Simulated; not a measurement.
# Li2Na2H4O4, PBE: a self-consistent calculation at fixed positions

Program: an electronic-structure code (development build), plane waves with its own PAW datasets. The cell is a known structure type with other elements put in, at an estimated volume. It was generated, and needn't be a real material.

## Input

Lengths are in Å, energies in eV and positions fractional. Keys for the starting density, mixing and convergence are left out.

```yaml
crystal:
  lattice:
    - [0.0, 5.447973, 0.0]
    - [4.798765, -2.723986, 0.0]
    - [2.103061, 0.0, -6.374365]
  atoms:
    - { symbol: Li, position: [0.2503, 0.0, 0.0] }
    - { symbol: Li, position: [0.7497, 0.0, 0.0] }
    - { symbol: Na, position: [0.80832, 0.61664, 0.73192] }
    - { symbol: Na, position: [0.19168, 0.38336, 0.26808] }
    - { symbol: H, position: [0.663, 0.692, 0.581] }
    - { symbol: H, position: [0.971, 0.308, 0.419] }
    - { symbol: H, position: [0.337, 0.308, 0.419] }
    - { symbol: H, position: [0.029, 0.692, 0.581] }
    - { symbol: O, position: [0.9156, 0.8312, 0.8565] }
    - { symbol: O, position: [0.0844, 0.1688, 0.1435] }
    - { symbol: O, position: [0.6438, 0.2876, 0.8444] }
    - { symbol: O, position: [0.3562, 0.7124, 0.1556] }
kpoints:
  mp_grid: { grid: [4, 4, 3], shift: [0.0, 0.5, 0.0] }
magnetization:
  spin_polarized: false
scf:
  occupations: { method: fermi_dirac }
  lower_state_search: "off"
hamiltonian:
  pseudopotentials: { kind: paw }
  xc: pbe
basis:
  ecutwfc: 420
```

## Result

- Free energy: -5681.6553 eV per cell, -473.4713 eV per atom (its zero depends on the PAW datasets)
- Energy extrapolated to zero smearing: -5681.4981 eV per cell
- Valence electrons: 52
- k-points at the start of the run: 16
- Spin: not polarised

Electrons near each atom are the smooth valence density's integral over a sphere (radii in Å: Li 1.40, Na 1.40, H 0.66, O 0.95). The spheres may overlap, only waves up to 11 Å⁻¹ are summed, and the values aren't ionic charges.

| Atom | Electrons |
|---|---|
| Li 1 | 3.42 |
| Li 2 | 3.42 |
| Na 3 | 12.18 |
| Na 4 | 12.18 |
| H 5 | 0.50 |
| H 6 | 0.50 |
| H 7 | 0.50 |
| H 8 | 0.50 |
| O 9 | 5.55 |
| O 10 | 5.55 |
| O 11 | 5.54 |
| O 12 | 5.54 |

Long-wave Fourier components of the smooth valence density, as its integral over the cell times exp(-iG·r), in electrons:

| h k l | d, Å | Re | Im |
|---|---|---|---|
| 0 0 1 | 6.374 | 13.7 | 0.00 |
| 1 0 0 | 4.676 | 8.83 | 0.00 |
| 1 -1 0 | 4.676 | 8.83 | 0.00 |
| 0 1 0 | 4.557 | -5.08 | 0.00 |
| 0 1 1 | 4.420 | -1.50 | 0.00 |
| 1 0 1 | 4.098 | -24.3 | 0.00 |
| 1 -1 -1 | 4.098 | -24.3 | 0.00 |
| 1 0 -1 | 3.511 | 24.3 | 0.00 |
| 1 -1 1 | 3.511 | 24.3 | 0.00 |
| 0 1 -1 | 3.256 | 16.2 | 0.00 |
| 0 0 2 | 3.187 | -13.6 | 0.00 |
| 0 1 2 | 3.109 | 16.8 | 0.00 |
| 1 0 2 | 2.856 | -11.1 | 0.00 |
| 1 -1 -2 | 2.856 | -11.1 | 0.00 |

This state isn't known to be the ground state.
